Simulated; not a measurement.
# Na4I2Ge2, PBE: a self-consistent calculation at fixed positions

Program: an electronic-structure code (development build), plane waves with its own PAW datasets. The cell is a known structure type with other elements put in, then strained and with its atoms displaced. It was generated, and needn't be a real material.

## Input

Lengths are in Å, energies in eV and positions fractional. Keys for the starting density, mixing and convergence are left out.

```yaml
crystal:
  lattice:
    - [5.368954, -0.102509, -0.138711]
    - [-2.773252, 4.508791, -0.062619]
    - [-0.281063, -0.308783, 10.427829]
  atoms:
    - { symbol: Na, position: [0.371392, 0.629406, 0.434607] }
    - { symbol: Na, position: [0.683371, 0.369211, 0.928101] }
    - { symbol: Na, position: [0.289618, 0.641411, 0.073551] }
    - { symbol: Na, position: [0.660737, 0.465214, 0.622379] }
    - { symbol: I, position: [0.062995, 0.008357, 0.226658] }
    - { symbol: I, position: [0.006496, 0.004074, 0.786889] }
    - { symbol: Ge, position: [0.393266, 0.704119, 0.778687] }
    - { symbol: Ge, position: [0.744187, 0.347073, 0.270209] }
kpoints:
  mp_grid: { grid: [4, 4, 2], shift: [0.5, 0.0, 0.0] }
magnetization:
  spin_polarized: false
scf:
  occupations: { method: fermi_dirac }
  lower_state_search: "off"
hamiltonian:
  pseudopotentials: { kind: paw }
  xc: pbe
basis:
  ecutwfc: 420
```

## Result

- Free energy: -29561.3126 eV per cell, -3695.1641 eV per atom (its zero depends on the PAW datasets)
- Energy extrapolated to zero smearing: -29561.2332 eV per cell
- Valence electrons: 98
- k-points at the start of the run: 16
- Spin: not polarised

Electrons near each atom are the smooth valence density's integral over a sphere (radii in Å: Na 1.40, I 1.40, Ge 1.40). The spheres may overlap, only waves up to 11 Å⁻¹ are summed, and the values aren't ionic charges.

| Atom | Electrons |
|---|---|
| Na 1 | 8.20 |
| Na 2 | 8.23 |
| Na 3 | 8.23 |
| Na 4 | 8.28 |
| I 5 | 15.06 |
| I 6 | 15.11 |
| Ge 7 | 12.68 |
| Ge 8 | 12.55 |

Long-wave Fourier components of the smooth valence density, as its integral over the cell times exp(-iG·r), in electrons:

| h k l | d, Å | Re | Im |
|---|---|---|---|
| 0 0 1 | 10.403 | 8.17 | 2.13 |
| 0 0 2 | 5.201 | -33.8 | 7.33 |
| 1 -1 0 | 4.678 | 6.83 | -1.30 |
| 1 0 0 | 4.509 | 1.58 | -0.77 |
| 0 1 0 | 4.449 | -6.18 | 4.82 |
| 1 -1 -1 | 4.291 | 4.94 | -8.52 |
| 1 0 -1 | 4.258 | 5.06 | 5.41 |
| 1 -1 1 | 4.241 | -10.8 | 7.50 |
| 0 1 -1 | 4.183 | 18.3 | -0.51 |
| 1 0 1 | 4.026 | 7.28 | -12.2 |
| 0 1 1 | 4.004 | -5.78 | -0.60 |
| 1 0 -2 | 3.544 | -16.3 | -1.11 |
| 1 -1 -2 | 3.505 | -8.25 | 7.70 |
| 0 1 -2 | 3.487 | -23.3 | 0.89 |

This state isn't known to be the ground state.
